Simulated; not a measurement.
# SeGd, PBE +U: a self-consistent calculation at fixed positions

Program: an electronic-structure code (development build), plane waves with its own PAW datasets. The cell is a known structure type with other elements put in, then strained and with its atoms displaced. It was generated, and needn't be a real material.

## Input

Lengths are in Å, energies in eV and positions fractional. Keys for the starting density, mixing and convergence are left out.

```yaml
crystal:
  lattice:
    - [-0.010017, 2.941663, 2.941286]
    - [2.962933, -0.034013, 2.965282]
    - [2.988143, 2.990869, -0.059223]
  atoms:
    - { symbol: Se, position: [0.503666, 0.500886, 0.410247] }
    - { symbol: Gd, position: [0.981497, 0.124875, 0.919504] }
kpoints:
  mp_grid: { grid: [5, 5, 5], shift: [0.0, 0.5, 0.0] }
magnetization:
  spin_polarized: true
scf:
  occupations: { method: fermi_dirac }
hamiltonian:
  pseudopotentials: { kind: paw }
  xc: pbe
  hubbard:
    projectors: all-electron-ortho-atomic
    sites: [{ species: Gd, l: f, u: 7.93, j: 0.92 }]
basis:
  ecutwfc: 420
```

## Result

- Free energy: -14804.0337 eV per cell, -7402.0169 eV per atom (its zero depends on the PAW datasets)
- Energy extrapolated to zero smearing: -14804.0095 eV per cell
- Valence electrons: 34
- k-points at the start of the run: 63
- Spin: collinear
- Total spin moment of the cell: about 7.5 μB

Electrons near each atom are the smooth valence density's integral over a sphere (radii in Å: Se 1.40, Gd 1.40). The spheres may overlap, only waves up to 11 Å⁻¹ are summed, and the values aren't ionic charges. The spin moments are the program's own, from other spheres that don't overlap.

| Atom | Electrons | Spin moment, μB |
|---|---|---|
| Se 1 | 15.26 | -0.04 |
| Gd 2 | 15.76 | 7.08 |

Eigenvalues of the Hubbard occupation matrices (spin up; spin down):

- Gd 2 4f: 1.00 1.00 1.00 1.00 1.00 1.00 1.00; 0.00 0.00 0.00 0.00 0.00 0.01 0.01

Long-wave Fourier components of the smooth valence density, as its integral over the cell times exp(-iG·r), in electrons:

| h k l | d, Å | Re | Im |
|---|---|---|---|
| 0 0 1 | 3.495 | 0.10 | -0.74 |
| 0 1 0 | 3.456 | -3.70 | -8.18 |
| 1 0 0 | 3.419 | -0.41 | 1.62 |
| 1 1 1 | 3.404 | 1.19 | -7.91 |
| 1 0 1 | 2.982 | 17.7 | 11.6 |
| 1 1 0 | 2.982 | 18.9 | -6.71 |
| 0 1 1 | 2.980 | 19.1 | 2.91 |
| 0 1 -1 | 2.139 | 9.00 | -11.4 |
| 1 0 -1 | 2.120 | 13.3 | -7.22 |
| 1 1 2 | 2.113 | 10.3 | 9.69 |
| 1 -1 0 | 2.103 | 12.5 | 5.32 |
| 1 2 1 | 2.096 | 11.1 | -1.52 |
| 2 1 1 | 2.080 | 13.9 | 3.66 |
| 1 1 -1 | 1.819 | -3.61 | -1.18 |

This state isn't known to be the ground state.
